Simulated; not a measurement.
# Rh4Ti4As4, r2SCAN: a self-consistent calculation at fixed positions

Program: an electronic-structure code (development build), plane waves with its own PAW datasets. The cell is strained, with displaced atoms. It was generated, and needn't be a real material.

## Input

Lengths are in Å, energies in eV and positions fractional. Keys for the starting density, mixing and convergence are left out.

```yaml
crystal:
  lattice:
    - [6.295435, -0.006354, -0.084872]
    - [-0.003828, 3.859201, -0.020643]
    - [-0.098995, -0.039967, 7.334102]
  atoms:
    - { symbol: Rh, position: [0.897729, 0.233883, 0.100924] }
    - { symbol: Rh, position: [0.637419, 0.735538, 0.547662] }
    - { symbol: Rh, position: [0.369567, 0.27816, 0.457359] }
    - { symbol: Rh, position: [0.152395, 0.671529, 0.986525] }
    - { symbol: Ti, position: [0.970758, 0.201297, 0.658343] }
    - { symbol: Ti, position: [0.511221, 0.768176, 0.18136] }
    - { symbol: Ti, position: [0.452744, 0.220493, 0.80925] }
    - { symbol: Ti, position: [0.013783, 0.806977, 0.357708] }
    - { symbol: As, position: [0.24971, 0.236612, 0.135234] }
    - { symbol: As, position: [0.22358, 0.785545, 0.628395] }
    - { symbol: As, position: [0.751764, 0.260417, 0.418087] }
    - { symbol: As, position: [0.782639, 0.695491, 0.867234] }
kpoints:
  mp_grid: { grid: [3, 5, 3], shift: [0.0, 0.5, 0.0] }
magnetization:
  spin_polarized: false
scf:
  occupations: { method: fermi_dirac }
  lower_state_search: "off"
hamiltonian:
  pseudopotentials: { kind: paw }
  xc: r2scan
basis:
  ecutwfc: 500
```

## Result

- Free energy: -55143.4392 eV per cell, -4595.2866 eV per atom (its zero depends on the PAW datasets)
- Energy extrapolated to zero smearing: -55143.3434 eV per cell
- Valence electrons: 176
- k-points at the start of the run: 23
- Spin: not polarised

Electrons near each atom are the smooth valence density's integral over a sphere (radii in Å: Rh 1.40, Ti 1.40, As 1.40). The spheres may overlap, only waves up to 11 Å⁻¹ are summed, and the values aren't ionic charges.

| Atom | Electrons |
|---|---|
| Rh 1 | 16.68 |
| Rh 2 | 16.92 |
| Rh 3 | 16.75 |
| Rh 4 | 16.92 |
| Ti 5 | 11.37 |
| Ti 6 | 10.86 |
| Ti 7 | 10.81 |
| Ti 8 | 11.18 |
| As 9 | 15.30 |
| As 10 | 14.78 |
| As 11 | 15.19 |
| As 12 | 14.41 |

Long-wave Fourier components of the smooth valence density, as the integral over the cell of the density times exp(-iG·r), in electrons:

| h k l | d, Å | Re | Im |
|---|---|---|---|
| 0 0 1 | 7.332 | -9.28 | -3.55 |
| 1 0 0 | 6.294 | 6.16 | -4.30 |
| 1 0 -1 | 4.840 | 19.0 | -6.37 |
| 1 0 1 | 4.713 | 14.4 | -10.7 |
| 0 1 0 | 3.859 | -0.94 | -2.29 |
| 0 0 2 | 3.666 | 22.9 | -12.2 |
| 0 1 -1 | 3.430 | 9.66 | 4.57 |
| 0 1 1 | 3.400 | -23.1 | 0.80 |
| 1 -1 0 | 3.293 | 4.59 | -1.77 |
| 1 1 0 | 3.287 | 0.16 | -1.67 |
| 1 0 -2 | 3.206 | 20.9 | 5.54 |
| 2 0 0 | 3.147 | -14.9 | 6.00 |
| 1 0 2 | 3.131 | -17.0 | -5.50 |
| 1 1 -1 | 3.026 | -8.27 | 4.12 |

This state isn't known to be the ground state.
